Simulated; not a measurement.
# O2Rb2Hg, a composed functional: a self-consistent calculation at fixed positions

Program: an electronic-structure code (development build), plane waves with its own PAW datasets. The cell is a known structure type with other elements put in, at an estimated volume, with no exact symmetry. It was generated, and needn't be a real material.

## Input

Lengths are in Å, energies in eV and positions fractional. Keys for the starting density, mixing and convergence are left out.

```yaml
crystal:
  lattice:
    - [0.02343482, 4.12453152, 0.01310406]
    - [4.15041603, 0.02343482, 0.03906071]
    - [2.01982309, 2.05147162, -7.04843074]
  atoms:
    - { symbol: O, position: [0.148899, 0.154019, 0.729885] }
    - { symbol: O, position: [0.863093, 0.830664, 0.244866] }
    - { symbol: Rb, position: [0.306756, 0.263406, 0.334421] }
    - { symbol: Rb, position: [0.653861, 0.690977, 0.659084] }
    - { symbol: Hg, position: [0.058506, 0.034893, 0.991576] }
kpoints:
  mp_grid: { grid: [5, 5, 3], shift: [0.0, 0.5, 0.0] }
magnetization:
  spin_polarized: false
scf:
  occupations: { method: fermi_dirac }
  lower_state_search: "off"
hamiltonian:
  pseudopotentials: { kind: paw }
  xc: { exchange: b88, correlation: lda }
basis:
  ecutwfc: 420
```

## Result

- Free energy: -21747.3986 eV per cell, -4349.4797 eV per atom (its zero depends on the PAW datasets)
- Energy extrapolated to zero smearing: -21747.3986 eV per cell
- Valence electrons: 50
- k-points at the start of the run: 38
- Spin: not polarised

Electrons near each atom are the smooth valence density's integral over a sphere (radii in Å: O 0.95, Rb 1.40, Hg 1.40). The spheres may overlap, only waves up to 11 Å⁻¹ are summed, and the values aren't ionic charges.

| Atom | Electrons |
|---|---|
| O 1 | 5.71 |
| O 2 | 5.71 |
| Rb 3 | 7.50 |
| Rb 4 | 7.50 |
| Hg 5 | 19.26 |

Long-wave Fourier components of the smooth valence density, as the integral over the cell of the density times exp(-iG·r), in electrons:

| h k l | d, Å | Re | Im |
|---|---|---|---|
| 0 0 1 | 7.074 | 9.60 | 0.74 |
| 0 1 0 | 4.002 | 17.8 | -3.39 |
| 1 0 0 | 3.966 | 15.5 | -6.30 |
| 0 1 1 | 3.962 | 15.6 | -2.68 |
| 1 0 1 | 3.953 | 16.5 | -5.14 |
| 0 0 2 | 3.537 | -0.71 | -0.33 |
| 0 1 -1 | 3.145 | 12.5 | -2.22 |
| 1 0 -1 | 3.114 | 12.8 | -3.48 |
| 1 0 2 | 3.095 | 14.5 | -2.70 |
| 0 1 2 | 3.087 | 15.4 | -1.08 |
| 1 1 1 | 2.942 | 26.5 | -3.29 |
| 1 -1 0 | 2.909 | 28.6 | -2.71 |
| 1 1 0 | 2.734 | 1.12 | -7.85 |
| 1 1 2 | 2.699 | 10.3 | -5.40 |

This state isn't known to be the ground state.
